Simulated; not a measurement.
# C6OH9Cl3, r2SCAN: a self-consistent calculation at fixed positions

Program: an electronic-structure code (development build), plane waves with its own PAW datasets. The system is an isolated atom, molecule or cluster in a periodic box.

## Input

Lengths are in Å, energies in eV and positions fractional. Keys for the starting density, mixing and convergence are left out.

```yaml
crystal:
  lattice:
    - [14.312738, 0.0, 0.0]
    - [0.0, 13.875539, 0.0]
    - [0.0, 0.0, 14.28578]
  atoms:
    - { symbol: C, position: [0.599968439, 0.607885212, 0.606953897] }
    - { symbol: C, position: [0.534621548, 0.601756075, 0.522847225] }
    - { symbol: C, position: [0.439875749, 0.549630364, 0.550494208] }
    - { symbol: C, position: [0.446133229, 0.457755405, 0.577568402] }
    - { symbol: C, position: [0.355470393, 0.405028405, 0.603377491] }
    - { symbol: O, position: [0.577801196, 0.547056993, 0.45232254] }
    - { symbol: C, position: [0.530997006, 0.566781584, 0.367769495] }
    - { symbol: H, position: [0.557627562, 0.627729051, 0.669961924] }
    - { symbol: H, position: [0.623395164, 0.535635458, 0.619671898] }
    - { symbol: Cl, position: [0.692116798, 0.682415808, 0.584872536] }
    - { symbol: H, position: [0.518220892, 0.673415121, 0.498217289] }
    - { symbol: H, position: [0.37605605, 0.589317867, 0.549675063] }
    - { symbol: H, position: [0.50617624, 0.420033408, 0.578214467] }
    - { symbol: H, position: [0.307883202, 0.458377184, 0.634306622] }
    - { symbol: Cl, position: [0.308491318, 0.34942208, 0.505017188] }
    - { symbol: Cl, position: [0.383465337, 0.317584192, 0.691535796] }
    - { symbol: H, position: [0.458953991, 0.54401942, 0.371390519] }
    - { symbol: H, position: [0.562516611, 0.53087526, 0.308464204] }
    - { symbol: H, position: [0.530394363, 0.644529267, 0.352330511] }
kpoints:
  mp_grid: { grid: [1, 1, 1], shift: [0.0, 0.0, 0.0] }
magnetization:
  spin_polarized: false
scf:
  occupations: { method: fermi_dirac, width: 0.0872 }
  lower_state_search: "off"
hamiltonian:
  pseudopotentials: { kind: paw }
  xc: r2scan
basis:
  ecutwfc: 500
```

## Result

- Free energy: -5473.0362 eV per cell, -288.0545 eV per atom (its zero depends on the PAW datasets)
- Energy extrapolated to zero smearing: -5473.0362 eV per cell
- Valence electrons: 60
- k-points at the start of the run: 1
- Spin: not polarised

Electrons near each atom are the smooth valence density's integral over a sphere (radii in Å: C 1.06, O 0.95, H 0.66, Cl 1.28). The spheres may overlap, only waves up to 11 Å⁻¹ are summed, and the values aren't ionic charges.

| Atom | Electrons |
|---|---|
| C 1 | 4.62 |
| C 2 | 4.82 |
| C 3 | 4.58 |
| C 4 | 4.70 |
| C 5 | 4.40 |
| O 6 | 6.02 |
| C 7 | 4.82 |
| H 8 | 0.85 |
| H 9 | 0.91 |
| Cl 10 | 6.45 |
| H 11 | 0.91 |
| H 12 | 0.90 |
| H 13 | 0.98 |
| H 14 | 0.87 |
| Cl 15 | 6.39 |
| Cl 16 | 6.34 |
| H 17 | 0.91 |
| H 18 | 0.90 |
| H 19 | 0.88 |

Long-wave Fourier components of the smooth valence density, as its integral over the cell times exp(-iG·r), in electrons:

| h k l | d, Å | Re | Im |
|---|---|---|---|
| 1 0 0 | 14.313 | -42.9 | -3.66 |
| 0 0 1 | 14.286 | -46.7 | 14.4 |
| 0 1 0 | 13.876 | -42.7 | 3.27 |
| 1 0 1 | 10.111 | 37.4 | -6.27 |
| 1 0 -1 | 10.111 | 28.9 | 9.90 |
| 1 1 0 | 9.963 | 12.7 | -1.94 |
| 1 -1 0 | 9.963 | 52.3 | 6.59 |
| 0 1 1 | 9.953 | 38.6 | -12.1 |
| 0 1 -1 | 9.953 | 29.7 | 2.39 |
| 1 1 1 | 8.172 | -18.8 | -0.70 |
| 1 1 -1 | 8.172 | -3.23 | 8.08 |
| 1 -1 1 | 8.172 | -39.7 | 5.31 |
| 1 -1 -1 | 8.172 | -41.7 | -19.1 |
| 2 0 0 | 7.156 | 11.0 | 2.53 |

This state isn't known to be the ground state.
